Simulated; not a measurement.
# W2Cu2O8, a composed functional: a self-consistent calculation at fixed positions

Program: an electronic-structure code (development build), plane waves with its own PAW datasets. The cell matches entry 4000807 of the Crystallography Open Database, at 1.018 times its volume per atom.

## Input

Lengths are in Å, energies in eV and positions fractional. Keys for the starting density, mixing and convergence are left out.

```yaml
crystal:
  lattice:
    - [4.56829408, 0.0, 0.0]
    - [0.01533828, 5.49259415, 0.0]
    - [0.27959931, -0.04448605, 5.00082363]
  atoms:
    - { symbol: W, position: [0.0, 0.1867, 0.25], spin: 1.0 }
    - { symbol: W, position: [0.0, 0.8133, 0.75], spin: 1.0 }
    - { symbol: Cu, position: [0.5, 0.6701, 0.25], spin: 1.0 }
    - { symbol: Cu, position: [0.5, 0.3299, 0.75], spin: 1.0 }
    - { symbol: O, position: [0.253, 0.397, 0.3852] }
    - { symbol: O, position: [0.747, 0.397, 0.1148] }
    - { symbol: O, position: [0.747, 0.603, 0.6148] }
    - { symbol: O, position: [0.253, 0.603, 0.8852] }
    - { symbol: O, position: [0.226, 0.897, 0.4263] }
    - { symbol: O, position: [0.774, 0.897, 0.0737] }
    - { symbol: O, position: [0.774, 0.103, 0.5737] }
    - { symbol: O, position: [0.226, 0.103, 0.9263] }
kpoints:
  mp_grid: { grid: [4, 4, 4], shift: [0.0, 0.0, 0.0] }
magnetization:
  spin_polarized: true
scf:
  occupations: { method: tetrahedron }
hamiltonian:
  pseudopotentials: { kind: paw }
  xc: { exchange: rpw86, correlation: pbe }
basis:
  ecutwfc: 420
```

## Result

- Free energy: -38808.1341 eV per cell, -3234.0112 eV per atom (its zero depends on the PAW datasets)
- Valence electrons: 114
- k-points at the start of the run: 36 (the crystal's symmetry wasn't imposed)
- Spin: collinear
- Total spin moment of the cell: about 0.0 μB

Electrons near each atom are the smooth valence density's integral over a sphere (radii in Å: W 1.40, Cu 1.40, O 0.95). The spheres may overlap, only waves up to 11 Å⁻¹ are summed, and the values aren't ionic charges. The spin moments are the program's own, from other spheres that don't overlap.

| Atom | Electrons | Spin moment, μB |
|---|---|---|
| W 1 | 13.54 | 0.01 |
| W 2 | 13.54 | -0.01 |
| Cu 3 | 18.99 | 0.57 |
| Cu 4 | 18.99 | -0.57 |
| O 5 | 5.80 | 0.05 |
| O 6 | 5.80 | 0.05 |
| O 7 | 5.80 | -0.05 |
| O 8 | 5.80 | -0.05 |
| O 9 | 5.80 | 0.05 |
| O 10 | 5.81 | 0.04 |
| O 11 | 5.80 | -0.05 |
| O 12 | 5.81 | -0.04 |

Long-wave Fourier components of the smooth valence density, as its integral over the cell times exp(-iG·r), in electrons:

| h k l | d, Å | Re | Im |
|---|---|---|---|
| 0 1 0 | 5.492 | -8.03 | 0.00 |
| 1 0 0 | 4.561 | -10.4 | 0.00 |
| 0 1 -1 | 3.714 | -8.85 | 0.00 |
| 0 1 1 | 3.681 | 8.89 | 0.00 |
| 1 1 0 | 3.515 | 23.7 | 0.00 |
| 1 -1 0 | 3.503 | 23.6 | 0.00 |
| 1 -1 1 | 2.937 | 38.3 | 0.00 |
| 1 1 1 | 2.927 | -38.3 | 0.00 |
| 1 1 -1 | 2.826 | 34.7 | 0.00 |
| 1 -1 -1 | 2.806 | -34.5 | 0.00 |
| 0 2 0 | 2.746 | -14.8 | 0.00 |
| 0 0 2 | 2.500 | -26.3 | 0.00 |
| 0 2 -1 | 2.416 | 13.4 | 0.00 |
| 0 2 1 | 2.398 | -13.4 | 0.00 |

This state isn't known to be the ground state.
